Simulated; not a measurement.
# Ge4Se4, r2SCAN: a self-consistent calculation at fixed positions

Program: an electronic-structure code (development build), plane waves with its own PAW datasets. The cell is a known structure type with other elements put in, at an estimated volume. It was generated, and needn't be a real material.

## Input

Lengths are in Å, energies in eV and positions fractional. Keys for the starting density, mixing and convergence are left out.

```yaml
crystal:
  lattice:
    - [4.253675, 0.0, 0.0]
    - [0.0, 11.034759, 0.0]
    - [0.0, 0.0, 3.996166]
  atoms:
    - { symbol: Ge, position: [0.103, 0.118, 0.25] }
    - { symbol: Ge, position: [0.897, 0.882, 0.75] }
    - { symbol: Ge, position: [0.603, 0.382, 0.75] }
    - { symbol: Ge, position: [0.397, 0.618, 0.25] }
    - { symbol: Se, position: [0.479, 0.855, 0.25] }
    - { symbol: Se, position: [0.521, 0.145, 0.75] }
    - { symbol: Se, position: [0.979, 0.645, 0.75] }
    - { symbol: Se, position: [0.021, 0.355, 0.25] }
kpoints:
  mp_grid: { grid: [4, 2, 5], shift: [0.0, 0.0, 0.5] }
magnetization:
  spin_polarized: false
scf:
  occupations: { method: fermi_dirac }
  lower_state_search: "off"
hamiltonian:
  pseudopotentials: { kind: paw }
  xc: r2scan
basis:
  ecutwfc: 500
```

## Result

- Free energy: -39125.2533 eV per cell, -4890.6567 eV per atom (its zero depends on the PAW datasets)
- Energy extrapolated to zero smearing: -39125.2521 eV per cell
- Valence electrons: 120
- k-points at the start of the run: 18
- Spin: not polarised

Electrons near each atom are the smooth valence density's integral over a sphere (radii in Å: Ge 1.40, Se 1.40). The spheres may overlap, only waves up to 11 Å⁻¹ are summed, and the values aren't ionic charges.

| Atom | Electrons |
|---|---|
| Ge 1 | 12.53 |
| Ge 2 | 12.53 |
| Ge 3 | 12.53 |
| Ge 4 | 12.53 |
| Se 5 | 15.03 |
| Se 6 | 15.03 |
| Se 7 | 15.03 |
| Se 8 | 15.03 |

Long-wave Fourier components of the smooth valence density, as its integral over the cell times exp(-iG·r), in electrons:

| h k l | d, Å | Re | Im |
|---|---|---|---|
| 0 2 0 | 5.517 | -9.65 | 0.00 |
| 1 1 0 | 3.969 | -4.88 | 0.00 |
| 1 -1 0 | 3.969 | -4.88 | 0.00 |
| 1 2 0 | 3.369 | -18.4 | 0.00 |
| 1 -2 0 | 3.369 | 18.4 | 0.00 |
| 0 2 1 | 3.236 | 4.49 | 0.00 |
| 0 2 -1 | 3.236 | -4.49 | 0.00 |
| 1 0 1 | 2.913 | -28.2 | 0.00 |
| 1 0 -1 | 2.913 | 28.2 | 0.00 |
| 1 1 1 | 2.816 | -52.7 | 0.00 |
| 1 1 -1 | 2.816 | 52.7 | 0.00 |
| 1 -1 1 | 2.816 | 52.7 | 0.00 |
| 1 -1 -1 | 2.816 | -52.7 | 0.00 |
| 1 3 0 | 2.782 | 20.0 | 0.00 |

This state isn't known to be the ground state.
